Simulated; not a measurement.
# Zr2Pd6O8, a composed functional: a self-consistent calculation at fixed positions

Program: an electronic-structure code (development build), plane waves with its own PAW datasets. The cell is a known structure type with other elements put in, at an estimated volume. It was generated, and needn't be a real material.

## Input

Lengths are in Å, energies in eV and positions fractional. Keys for the starting density, mixing and convergence are left out.

```yaml
crystal:
  lattice:
    - [5.531596, 0.0, 0.0]
    - [0.0, 5.531596, 0.0]
    - [0.0, 0.0, 5.531596]
  atoms:
    - { symbol: Zr, position: [0.0, 0.0, 0.0] }
    - { symbol: Zr, position: [0.5, 0.5, 0.5] }
    - { symbol: Pd, position: [0.25, 0.0, 0.5] }
    - { symbol: Pd, position: [0.5, 0.75, 0.0] }
    - { symbol: Pd, position: [0.75, 0.0, 0.5] }
    - { symbol: Pd, position: [0.5, 0.25, 0.0] }
    - { symbol: Pd, position: [0.0, 0.5, 0.75] }
    - { symbol: Pd, position: [0.0, 0.5, 0.25] }
    - { symbol: O, position: [0.25, 0.25, 0.25] }
    - { symbol: O, position: [0.25, 0.75, 0.75] }
    - { symbol: O, position: [0.75, 0.75, 0.25] }
    - { symbol: O, position: [0.75, 0.25, 0.75] }
    - { symbol: O, position: [0.75, 0.75, 0.75] }
    - { symbol: O, position: [0.75, 0.25, 0.25] }
    - { symbol: O, position: [0.25, 0.25, 0.75] }
    - { symbol: O, position: [0.25, 0.75, 0.25] }
kpoints:
  mp_grid: { grid: [3, 3, 3], shift: [0.0, 0.0, 0.0] }
magnetization:
  spin_polarized: false
scf:
  occupations: { method: fermi_dirac, width: 0.1426 }
  lower_state_search: "off"
hamiltonian:
  pseudopotentials: { kind: paw }
  xc: { exchange: { rpbe: 0.25, b88: 0.75 }, correlation: pbesol }
basis:
  ecutwfc: 420
```

## Result

- Free energy: -54940.5599 eV per cell, -3433.7850 eV per atom (its zero depends on the PAW datasets)
- Energy extrapolated to zero smearing: -54940.2899 eV per cell
- Valence electrons: 180
- k-points at the start of the run: 4
- Spin: not polarised

Electrons near each atom are the smooth valence density's integral over a sphere (radii in Å: Zr 1.40, Pd 1.40, O 0.95). The spheres may overlap, only waves up to 11 Å⁻¹ are summed, and the values aren't ionic charges.

| Atom | Electrons |
|---|---|
| Zr 1 | 9.93 |
| Zr 2 | 9.93 |
| Pd 3 | 18.16 |
| Pd 4 | 18.16 |
| Pd 5 | 18.16 |
| Pd 6 | 18.16 |
| Pd 7 | 18.16 |
| Pd 8 | 18.16 |
| O 9 | 5.83 |
| O 10 | 5.83 |
| O 11 | 5.83 |
| O 12 | 5.83 |
| O 13 | 5.83 |
| O 14 | 5.83 |
| O 15 | 5.83 |
| O 16 | 5.83 |

Long-wave Fourier components of the smooth valence density, as its integral over the cell times exp(-iG·r), in electrons:

| h k l | d, Å | Re | Im |
|---|---|---|---|
| 0 1 1 | 3.911 | -12.5 | 0.00 |
| 0 1 -1 | 3.911 | -12.5 | 0.00 |
| 1 0 1 | 3.911 | -12.5 | 0.00 |
| 1 0 -1 | 3.911 | -12.5 | 0.00 |
| 1 1 0 | 3.911 | -12.5 | 0.00 |
| 1 -1 0 | 3.911 | -12.5 | 0.00 |
| 0 0 2 | 2.766 | -0.58 | 0.00 |
| 0 2 0 | 2.766 | -0.58 | 0.00 |
| 2 0 0 | 2.766 | -0.58 | 0.00 |
| 0 1 2 | 2.474 | 39.0 | 0.00 |
| 0 1 -2 | 2.474 | 39.0 | 0.00 |
| 0 2 1 | 2.474 | -39.0 | 0.00 |
| 0 2 -1 | 2.474 | -39.0 | 0.00 |
| 1 0 2 | 2.474 | -39.0 | 0.00 |

This state isn't known to be the ground state.
